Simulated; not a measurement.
# Ga4Te4, revPBE: a self-consistent calculation at fixed positions

Program: an electronic-structure code (development build), plane waves with its own PAW datasets. The cell is a known structure type with other elements put in, at an estimated volume, with no exact symmetry. It was generated, and needn't be a real material.

## Input

Lengths are in Å, energies in eV and positions fractional. Keys for the starting density, mixing and convergence are left out.

```yaml
crystal:
  lattice:
    - [4.01514639, -0.13301027, 0.02164302]
    - [-2.12276358, 3.58277451, -0.01461756]
    - [0.09188152, -0.01861018, 17.47325366]
  atoms:
    - { symbol: Ga, position: [0.422129, 0.64765, 0.90535] }
    - { symbol: Ga, position: [0.697592, 0.357864, 0.394735] }
    - { symbol: Ga, position: [0.219455, 0.655824, 0.598156] }
    - { symbol: Ga, position: [0.674091, 0.332425, 0.109391] }
    - { symbol: Te, position: [0.362111, 0.66169, 0.18501] }
    - { symbol: Te, position: [0.678523, 0.26248, 0.677866] }
    - { symbol: Te, position: [0.381461, 0.6461, 0.322422] }
    - { symbol: Te, position: [0.616028, 0.309514, 0.815278] }
kpoints:
  mp_grid: { grid: [5, 5, 1], shift: [0.5, 0.0, 0.0] }
magnetization:
  spin_polarized: false
scf:
  occupations: { method: methfessel_paxton, width: 0.1721 }
  lower_state_search: "off"
hamiltonian:
  pseudopotentials: { kind: paw }
  xc: revpbe
basis:
  ecutwfc: 420
```

## Result

- Free energy: -43088.5155 eV per cell, -5386.0644 eV per atom (its zero depends on the PAW datasets)
- Energy extrapolated to zero smearing: -43088.5169 eV per cell
- Valence electrons: 116
- k-points at the start of the run: 13
- Spin: not polarised

Electrons near each atom are the smooth valence density's integral over a sphere (radii in Å: Ga 1.40, Te 1.40). The spheres may overlap, only waves up to 11 Å⁻¹ are summed, and the values aren't ionic charges.

| Atom | Electrons |
|---|---|
| Ga 1 | 11.81 |
| Ga 2 | 11.97 |
| Ga 3 | 12.05 |
| Ga 4 | 11.91 |
| Te 5 | 14.43 |
| Te 6 | 14.46 |
| Te 7 | 14.45 |
| Te 8 | 14.37 |

Long-wave Fourier components of the smooth valence density, as the integral over the cell of the density times exp(-iG·r), in electrons:

| h k l | d, Å | Re | Im |
|---|---|---|---|
| 0 0 1 | 17.473 | -1.33 | -1.39 |
| 0 0 2 | 8.736 | -24.4 | -0.26 |
| 0 0 3 | 5.824 | 0.84 | 1.57 |
| 0 0 4 | 4.368 | -42.7 | 1.66 |
| 1 -1 0 | 3.584 | -35.7 | 2.44 |
| 1 -1 1 | 3.518 | 25.1 | -2.73 |
| 0 1 0 | 3.510 | -39.1 | -3.27 |
| 1 -1 -1 | 3.504 | -4.48 | 8.30 |
| 0 0 5 | 3.494 | 3.09 | 6.54 |
| 0 1 -1 | 3.443 | -14.8 | -7.05 |
| 0 1 1 | 3.441 | 15.1 | 6.79 |
| 1 0 0 | 3.386 | -40.7 | 5.03 |
| 1 0 1 | 3.330 | -18.8 | 4.88 |
| 1 -1 2 | 3.328 | 2.61 | 13.6 |

This state isn't known to be the ground state.
